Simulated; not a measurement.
# RhMn3N, PBE with spin-orbit coupling: a self-consistent calculation at fixed positions

Program: an electronic-structure code (development build), plane waves with its own PAW datasets. The cell is a known structure type with other elements put in, at an estimated volume. It was generated, and needn't be a real material.

## Input

Lengths are in Å, energies in eV and positions fractional. Keys for the starting density, mixing and convergence are left out.

```yaml
crystal:
  lattice:
    - [3.916366, 0.0, 0.0]
    - [0.0, 3.916366, 0.0]
    - [0.0, 0.0, 3.916366]
  atoms:
    - { symbol: Rh, position: [0.0, 0.0, 0.0] }
    - { symbol: Mn, position: [0.0, 0.5, 0.5] }
    - { symbol: Mn, position: [0.5, 0.0, 0.5] }
    - { symbol: Mn, position: [0.5, 0.5, 0.0] }
    - { symbol: "N", position: [0.5, 0.5, 0.5] }
kpoints:
  mp_grid: { grid: [5, 5, 5], shift: [0.5, 0.5, 0.5] }
magnetization:
  noncollinear: true
  spin_orbit: true
scf:
  occupations: { method: fermi_dirac, width: 0.1215 }
hamiltonian:
  pseudopotentials: { kind: paw_fr }
  xc: pbe
basis:
  ecutwfc: 420
```

## Result

- Free energy: -18485.8475 eV per cell, -3697.1695 eV per atom (its zero depends on the PAW datasets)
- Energy extrapolated to zero smearing: -18485.6391 eV per cell
- Valence electrons: 67
- k-points at the start of the run: 10
- Spin: spinor wavefunctions, with every site's spin moment under 0.01 μB

Electrons near each atom are the smooth valence density's integral over a sphere (radii in Å: Rh 1.40, Mn 1.40, N 1.02). The spheres may overlap, only waves up to 11 Å⁻¹ are summed, and the values aren't ionic charges.

| Atom | Electrons |
|---|---|
| Rh 1 | 16.16 |
| Mn 2 | 14.92 |
| Mn 3 | 14.92 |
| Mn 4 | 14.92 |
| N 5 | 5.13 |

Long-wave Fourier components of the smooth valence density, as its integral over the cell times exp(-iG·r), in electrons:

| h k l | d, Å | Re | Im |
|---|---|---|---|
| 0 0 1 | 3.916 | -2.95 | 0.00 |
| 0 1 0 | 3.916 | -2.95 | 0.00 |
| 1 0 0 | 3.916 | -2.95 | 0.00 |
| 0 1 1 | 2.769 | 3.14 | 0.00 |
| 0 1 -1 | 2.769 | 3.14 | 0.00 |
| 1 0 1 | 2.769 | 3.14 | 0.00 |
| 1 0 -1 | 2.769 | 3.14 | 0.00 |
| 1 1 0 | 2.769 | 3.14 | 0.00 |
| 1 -1 0 | 2.769 | 3.14 | 0.00 |
| 1 1 1 | 2.261 | 30.5 | 0.00 |
| 1 1 -1 | 2.261 | 30.5 | 0.00 |
| 1 -1 1 | 2.261 | 30.5 | 0.00 |
| 1 -1 -1 | 2.261 | 30.5 | 0.00 |
| 0 0 2 | 1.958 | 30.3 | 0.00 |

A later search on this cell and these settings reached a state 269 meV per atom lower, so the state above isn't the ground state.
